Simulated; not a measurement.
# La4Ti4N8, PBE +U: a self-consistent calculation at fixed positions

Program: an electronic-structure code (development build), plane waves with its own PAW datasets. The cell is a known structure type with other elements put in, at an estimated volume. It was generated, and needn't be a real material.

## Input

Lengths are in Å, energies in eV and positions fractional. Keys for the starting density, mixing and convergence are left out.

```yaml
crystal:
  lattice:
    - [8.11081355, 0.0, 0.0]
    - [0.0, 3.72223778, 0.0]
    - [0.0, 0.0, 7.76991849]
  atoms:
    - { symbol: La, position: [0.125, 0.75, 0.849] }
    - { symbol: La, position: [0.625, 0.75, 0.849] }
    - { symbol: La, position: [0.375, 0.25, 0.151] }
    - { symbol: La, position: [0.875, 0.25, 0.151] }
    - { symbol: Ti, position: [0.125, 0.75, 0.414] }
    - { symbol: Ti, position: [0.625, 0.75, 0.414] }
    - { symbol: Ti, position: [0.375, 0.25, 0.586] }
    - { symbol: Ti, position: [0.875, 0.25, 0.586] }
    - { symbol: "N", position: [0.125, 0.25, 0.5255] }
    - { symbol: "N", position: [0.625, 0.25, 0.5255] }
    - { symbol: "N", position: [0.375, 0.75, 0.4745] }
    - { symbol: "N", position: [0.875, 0.75, 0.4745] }
    - { symbol: "N", position: [0.125, 0.75, 0.1632] }
    - { symbol: "N", position: [0.625, 0.75, 0.1632] }
    - { symbol: "N", position: [0.375, 0.25, 0.8368] }
    - { symbol: "N", position: [0.875, 0.25, 0.8368] }
kpoints:
  mp_grid: { grid: [3, 5, 3], shift: [0.0, 0.5, 0.0] }
magnetization:
  spin_polarized: true
scf:
  occupations: { method: fermi_dirac }
hamiltonian:
  pseudopotentials: { kind: paw }
  xc: pbe
  hubbard:
    projectors: all-electron-ortho-atomic
    sites:
      - { species: Ti, l: d, u_eff: 2.19 }
      - { species: "N", l: p, u_eff: 0.0 }
    v: [{ species: [Ti, "N"], l: [d, p], v: 0.84, r_cut: 2.338 }]
basis:
  ecutwfc: 420
```

## Result

- Free energy: -38090.0470 eV per cell, -2380.6279 eV per atom (its zero depends on the PAW datasets)
- Energy extrapolated to zero smearing: -38089.9341 eV per cell
- Valence electrons: 132
- k-points at the start of the run: 12
- Spin: collinear, with every site's spin moment under 0.01 μB

Electrons near each atom are the smooth valence density's integral over a sphere (radii in Å: La 1.40, Ti 1.40, N 1.02). The spheres may overlap, only waves up to 11 Å⁻¹ are summed, and the values aren't ionic charges.

| Atom | Electrons |
|---|---|
| La 1 | 8.30 |
| La 2 | 8.30 |
| La 3 | 8.30 |
| La 4 | 8.30 |
| Ti 5 | 11.65 |
| Ti 6 | 11.65 |
| Ti 7 | 11.65 |
| Ti 8 | 11.65 |
| N 9 | 4.96 |
| N 10 | 4.96 |
| N 11 | 4.96 |
| N 12 | 4.96 |
| N 13 | 4.82 |
| N 14 | 4.82 |
| N 15 | 4.82 |
| N 16 | 4.82 |

Long-wave Fourier components of the smooth valence density, as its integral over the cell times exp(-iG·r), in electrons:

| h k l | d, Å | Re | Im |
|---|---|---|---|
| 0 0 1 | 7.770 | -24.7 | 0.00 |
| 0 0 2 | 3.885 | 16.8 | 0.00 |
| 2 0 1 | 3.595 | -10.9 | 0.00 |
| 2 0 -1 | 3.595 | 10.9 | 0.00 |
| 0 1 1 | 3.357 | 16.1 | 0.00 |
| 0 1 -1 | 3.357 | -16.1 | 0.00 |
| 2 0 2 | 2.805 | 22.0 | 0.00 |
| 2 0 -2 | 2.805 | -22.0 | 0.00 |
| 2 1 0 | 2.742 | 40.5 | 0.00 |
| 2 -1 0 | 2.742 | -40.5 | 0.00 |
| 0 1 2 | 2.688 | -28.8 | 0.00 |
| 0 1 -2 | 2.688 | 28.8 | 0.00 |
| 0 0 3 | 2.590 | -33.3 | 0.00 |
| 2 1 1 | 2.586 | 3.34 | 0.00 |

This state isn't known to be the ground state.
